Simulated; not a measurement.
# Ga2Na2P4K4, a composed functional: a self-consistent calculation at fixed positions

Program: an electronic-structure code (development build), plane waves with its own PAW datasets. The cell matches entry 8104512 of the Crystallography Open Database, at 1.020 times its volume per atom.

## Input

Lengths are in Å, energies in eV and positions fractional. Keys for the starting density, mixing and convergence are left out.

```yaml
crystal:
  lattice:
    - [0.0, 0.0, 6.443003]
    - [6.656394, 0.0, 0.0]
    - [3.328197, 7.292542, -3.221502]
  atoms:
    - { symbol: Ga, position: [0.75, 0.5, 0.0] }
    - { symbol: Ga, position: [0.25, 0.5, 0.0] }
    - { symbol: Na, position: [0.25, 0.0, 0.0] }
    - { symbol: Na, position: [0.75, 0.0, 0.0] }
    - { symbol: P, position: [0.59198, 0.60648, 0.18396] }
    - { symbol: P, position: [0.40802, 0.39352, 0.81604] }
    - { symbol: P, position: [0.90802, 0.79044, 0.81604] }
    - { symbol: P, position: [0.09198, 0.20956, 0.18396] }
    - { symbol: K, position: [0.82476, 0.41737, 0.64952] }
    - { symbol: K, position: [0.17524, 0.58263, 0.35048] }
    - { symbol: K, position: [0.67524, 0.06689, 0.35048] }
    - { symbol: K, position: [0.32476, 0.93311, 0.64952] }
kpoints:
  mp_grid: { grid: [3, 3, 3], shift: [0.0, 0.0, 0.5] }
magnetization:
  spin_polarized: false
scf:
  occupations: { method: fermi_dirac }
  lower_state_search: "off"
hamiltonian:
  pseudopotentials: { kind: paw }
  xc: { exchange: r2scan, correlation: pbe }
basis:
  ecutwfc: 500
```

## Result

- Free energy: -19771.5122 eV per cell, -1647.6260 eV per atom (its zero depends on the PAW datasets)
- Energy extrapolated to zero smearing: -19771.5121 eV per cell
- Valence electrons: 100
- k-points at the start of the run: 8
- Spin: not polarised

Electrons near each atom are the smooth valence density's integral over a sphere (radii in Å: Ga 1.40, Na 1.40, P 1.39, K 1.40). The spheres may overlap, only waves up to 11 Å⁻¹ are summed, and the values aren't ionic charges.

| Atom | Electrons |
|---|---|
| Ga 1 | 12.04 |
| Ga 2 | 12.04 |
| Na 3 | 8.32 |
| Na 4 | 8.32 |
| P 5 | 4.50 |
| P 6 | 4.50 |
| P 7 | 4.50 |
| P 8 | 4.50 |
| K 9 | 7.83 |
| K 10 | 7.83 |
| K 11 | 7.83 |
| K 12 | 7.83 |

Long-wave Fourier components of the smooth valence density, as its integral over the cell times exp(-iG·r), in electrons:

| h k l | d, Å | Re | Im |
|---|---|---|---|
| 0 0 1 | 7.293 | 29.4 | 0.00 |
| 0 1 0 | 6.056 | -10.8 | 0.00 |
| 0 1 1 | 6.056 | -10.8 | 0.00 |
| 0 1 2 | 3.926 | -6.06 | 0.00 |
| 0 1 -1 | 3.926 | -6.06 | 0.00 |
| 1 1 1 | 3.908 | 9.47 | 0.00 |
| 1 1 -1 | 3.908 | -9.47 | 0.00 |
| 1 -1 0 | 3.908 | -9.47 | 0.00 |
| 1 -1 -2 | 3.908 | 9.47 | 0.00 |
| 0 0 2 | 3.646 | 19.8 | 0.00 |
| 0 2 1 | 3.328 | 3.77 | 0.00 |
| 2 0 -1 | 3.221 | -2.12 | 0.00 |
| 0 2 0 | 3.028 | 41.1 | 0.00 |
| 0 2 2 | 3.028 | 41.1 | 0.00 |

This state isn't known to be the ground state.
